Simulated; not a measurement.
# DyAg2Sb, PBE +U: a self-consistent calculation at fixed positions

Program: an electronic-structure code (development build), plane waves with its own PAW datasets. The cell is a known structure type with other elements put in, then strained and with its atoms displaced. It was generated, and needn't be a real material.

## Input

Lengths are in Å, energies in eV and positions fractional. Keys for the starting density, mixing and convergence are left out.

```yaml
crystal:
  lattice:
    - [0.024707, 3.539018, 3.599269]
    - [3.587821, 0.028317, 3.595659]
    - [3.528053, 3.47564, 0.088085]
  atoms:
    - { symbol: Dy, position: [0.038382, 0.051856, 0.933638], spin: 5.0 }
    - { symbol: Ag, position: [0.189194, 0.338681, 0.254729] }
    - { symbol: Ag, position: [0.656708, 0.725753, 0.787897] }
    - { symbol: Sb, position: [0.54459, 0.469043, 0.406262] }
kpoints:
  mp_grid: { grid: [5, 5, 5], shift: [0.0, 0.0, 0.0] }
magnetization:
  spin_polarized: true
scf:
  occupations: { method: tetrahedron }
hamiltonian:
  pseudopotentials: { kind: paw }
  xc: pbe
  hubbard:
    projectors: all-electron-ortho-atomic
    sites: [{ species: Dy, l: f, u_eff: 6.44 }]
basis:
  ecutwfc: 420
```

## Result

- Free energy: -32269.7314 eV per cell, -8067.4328 eV per atom (its zero depends on the PAW datasets)
- Valence electrons: 73
- k-points at the start of the run: 63
- Spin: collinear
- Total spin moment of the cell: about 5.1 μB

Electrons near each atom are the smooth valence density's integral over a sphere (radii in Å: Dy 1.40, Ag 1.40, Sb 1.40). The spheres may overlap, only waves up to 11 Å⁻¹ are summed, and the values aren't ionic charges. The spin moments are the program's own, from other spheres that don't overlap.

| Atom | Electrons | Spin moment, μB |
|---|---|---|
| Dy 1 | 17.85 | 5.02 |
| Ag 2 | 18.24 | -0.01 |
| Ag 3 | 18.31 | 0.00 |
| Sb 4 | 13.23 | -0.01 |

Eigenvalues of the Hubbard occupation matrices (spin up; spin down):

- Dy 1 4f: 1.00 1.00 1.00 1.00 1.00 1.00 1.00; 0.00 0.01 0.01 0.01 0.01 1.00 1.00

Long-wave Fourier components of the smooth valence density, as its integral over the cell times exp(-iG·r), in electrons:

| h k l | d, Å | Re | Im |
|---|---|---|---|
| 1 1 1 | 4.130 | 15.5 | -6.07 |
| 1 0 0 | 4.093 | 1.27 | -2.02 |
| 0 1 0 | 4.086 | -6.82 | -4.84 |
| 0 0 1 | 3.995 | 7.57 | -0.44 |
| 1 1 0 | 3.552 | -2.49 | -15.4 |
| 0 1 1 | 3.545 | -4.71 | 17.3 |
| 1 0 1 | 3.492 | -3.13 | -4.13 |
| 1 2 1 | 2.540 | 32.1 | -1.04 |
| 2 1 1 | 2.523 | 33.2 | 9.08 |
| 1 -1 0 | 2.501 | 33.4 | 10.8 |
| 1 0 -1 | 2.479 | 30.2 | 0.04 |
| 1 1 2 | 2.475 | 34.4 | 9.62 |
| 0 1 -1 | 2.458 | 33.5 | -11.2 |
| 2 2 1 | 2.166 | -10.9 | -14.4 |

A later search on this cell and these settings reached a lower state, so the state above isn't the ground state. An open f shell has many self-consistent states, and a run often ends in a higher one.
